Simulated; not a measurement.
# CsEuCl3, r2SCANh: a self-consistent calculation at fixed positions

Program: an electronic-structure code (development build), plane waves with its own PAW datasets. The cell is strained, with displaced atoms. It was generated, and needn't be a real material.

## Input

Lengths are in Å, energies in eV and positions fractional. Keys for the starting density, mixing and convergence are left out.

```yaml
crystal:
  lattice:
    - [5.540101, -0.085389, 0.052694]
    - [-0.085389, 5.625317, 0.006497]
    - [0.052986, 0.006533, 5.670342]
  atoms:
    - { symbol: Cs, position: [0.985344, 0.014095, 0.969957] }
    - { symbol: Eu, position: [0.492614, 0.531619, 0.5145], spin: 7.0 }
    - { symbol: Cl, position: [0.498136, 0.492241, 0.943182] }
    - { symbol: Cl, position: [0.011816, 0.509845, 0.562124] }
    - { symbol: Cl, position: [0.536634, 0.974413, 0.511255] }
kpoints:
  mp_grid: { grid: [2, 2, 2], shift: [0, 0, 0] }
magnetization:
  spin_polarized: true
scf:
  occupations: { method: fermi_dirac, width: 0.019 }
hamiltonian:
  pseudopotentials: { kind: paw }
  xc: r2scanh
basis:
  ecutwfc: 500
```

## Result

The hybrid ran on the mesh above. Its free energy and density were then corrected to a 3×3×3 mesh, by adding the change that an r2SCAN run showed between the two meshes.

- Free energy: -17727.6555 eV per cell, -3545.5311 eV per atom (its zero depends on the PAW datasets)
- Valence electrons: 47
- k-points at the start of the run: 8
- Spin: collinear
- Total spin moment of the cell: about 7.0 μB

Electrons near each atom are the smooth valence density's integral over a sphere (radii in Å: Cs 1.40, Eu 1.40, Cl 1.28). The spheres may overlap, only waves up to 11 Å⁻¹ are summed, and the values aren't ionic charges. The spin moments are the program's own, from other spheres that don't overlap.

| Atom | Electrons | Spin moment, μB |
|---|---|---|
| Cs 1 | 6.66 | 0.00 |
| Eu 2 | 15.02 | 6.74 |
| Cl 3 | 6.32 | -0.01 |
| Cl 4 | 6.28 | -0.01 |
| Cl 5 | 6.30 | -0.01 |

Long-wave Fourier components of the smooth valence density, as its integral over the cell times exp(-iG·r), in electrons:

| h k l | d, Å | Re | Im |
|---|---|---|---|
| 0 0 1 | 5.670 | -13.6 | 7.26 |
| 0 1 0 | 5.623 | -13.4 | 3.24 |
| 1 0 0 | 5.537 | -13.4 | 0.76 |
| 1 -1 0 | 4.007 | 11.7 | 5.54 |
| 1 0 1 | 3.999 | 12.2 | -0.27 |
| 0 1 1 | 3.998 | 11.2 | -7.51 |
| 0 1 -1 | 3.987 | 11.6 | -0.62 |
| 1 0 -1 | 3.925 | 11.9 | 0.58 |
| 1 1 0 | 3.886 | 11.5 | -0.52 |
| 1 -1 1 | 3.291 | 3.96 | -2.46 |
| 1 -1 -1 | 3.255 | 4.65 | -4.85 |
| 1 1 1 | 3.229 | 4.09 | 2.27 |
| 1 1 -1 | 3.183 | 4.25 | -0.14 |
| 0 0 2 | 2.835 | 19.7 | -1.27 |

This state isn't known to be the ground state.
